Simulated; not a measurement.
# AuZrBa4N8, BLYP: a self-consistent calculation at fixed positions

Program: an electronic-structure code (development build), plane waves with its own PAW datasets. The cell is a known structure type with other elements put in, then strained and with its atoms displaced. It was generated, and needn't be a real material.

## Input

Lengths are in Å, energies in eV and positions fractional. Keys for the starting density, mixing and convergence are left out.

```yaml
crystal:
  lattice:
    - [0.009007, 6.01047, -0.015891]
    - [5.95796, 0.009007, 0.008716]
    - [2.97219, 3.030331, -7.762203]
  atoms:
    - { symbol: Au, position: [0.983772, 0.976172, 0.004562] }
    - { symbol: Zr, position: [0.486231, 0.486923, 0.982695] }
    - { symbol: Ba, position: [0.599006, 0.109053, 0.775585] }
    - { symbol: Ba, position: [0.139006, 0.620955, 0.733928] }
    - { symbol: Ba, position: [0.372339, 0.87862, 0.239726] }
    - { symbol: Ba, position: [0.889632, 0.402134, 0.21267] }
    - { symbol: "N", position: [0.361089, 0.368613, 0.315674] }
    - { symbol: "N", position: [0.654999, 0.65468, 0.694305] }
    - { symbol: "N", position: [0.240965, 0.29126, 0.480917] }
    - { symbol: "N", position: [0.735446, 0.721149, 0.515016] }
    - { symbol: "N", position: [0.249483, 0.234738, 0.981642] }
    - { symbol: "N", position: [0.236097, 0.737585, 0.010565] }
    - { symbol: "N", position: [0.739882, 0.787151, 0.997394] }
    - { symbol: "N", position: [0.767627, 0.248977, 0.008373] }
kpoints:
  mp_grid: { grid: [3, 3, 3], shift: [0.5, 0.5, 0.5] }
magnetization:
  spin_polarized: false
scf:
  occupations: { method: methfessel_paxton, width: 0.0133 }
  lower_state_search: "off"
hamiltonian:
  pseudopotentials: { kind: paw }
  xc: blyp
basis:
  ecutwfc: 420
```

## Result

- Free energy: -44333.0932 eV per cell, -3166.6495 eV per atom (its zero depends on the PAW datasets)
- Energy extrapolated to zero smearing: -44333.0931 eV per cell
- Valence electrons: 111
- k-points at the start of the run: 14
- Spin: not polarised

Electrons near each atom are the smooth valence density's integral over a sphere (radii in Å: Au 1.40, Zr 1.40, Ba 1.40, N 1.02). The spheres may overlap, only waves up to 11 Å⁻¹ are summed, and the values aren't ionic charges.

| Atom | Electrons |
|---|---|
| Au 1 | 18.37 |
| Zr 2 | 10.28 |
| Ba 3 | 7.48 |
| Ba 4 | 7.38 |
| Ba 5 | 7.43 |
| Ba 6 | 7.48 |
| N 7 | 5.10 |
| N 8 | 4.98 |
| N 9 | 5.01 |
| N 10 | 4.80 |
| N 11 | 4.88 |
| N 12 | 4.88 |
| N 13 | 4.92 |
| N 14 | 4.81 |

Long-wave Fourier components of the smooth valence density, as its integral over the cell times exp(-iG·r), in electrons:

| h k l | d, Å | Re | Im |
|---|---|---|---|
| 0 0 1 | 7.758 | 37.5 | 0.79 |
| 1 0 1 | 5.615 | 2.73 | -0.16 |
| 1 0 0 | 5.595 | 1.14 | -0.58 |
| 0 1 0 | 5.567 | -0.04 | 3.25 |
| 0 1 1 | 5.557 | 6.06 | -0.46 |
| 1 1 1 | 4.238 | 15.9 | 3.10 |
| 1 -1 0 | 4.225 | 16.4 | 1.38 |
| 1 0 2 | 3.931 | 17.2 | -4.07 |
| 0 1 -1 | 3.912 | 16.6 | 0.05 |
| 1 0 -1 | 3.910 | 14.1 | 4.46 |
| 0 1 2 | 3.900 | 16.9 | 0.33 |
| 0 0 2 | 3.879 | 20.3 | -0.84 |
| 1 1 2 | 3.722 | 7.52 | 4.07 |
| 1 -1 1 | 3.720 | 7.97 | 1.01 |

This state isn't known to be the ground state.
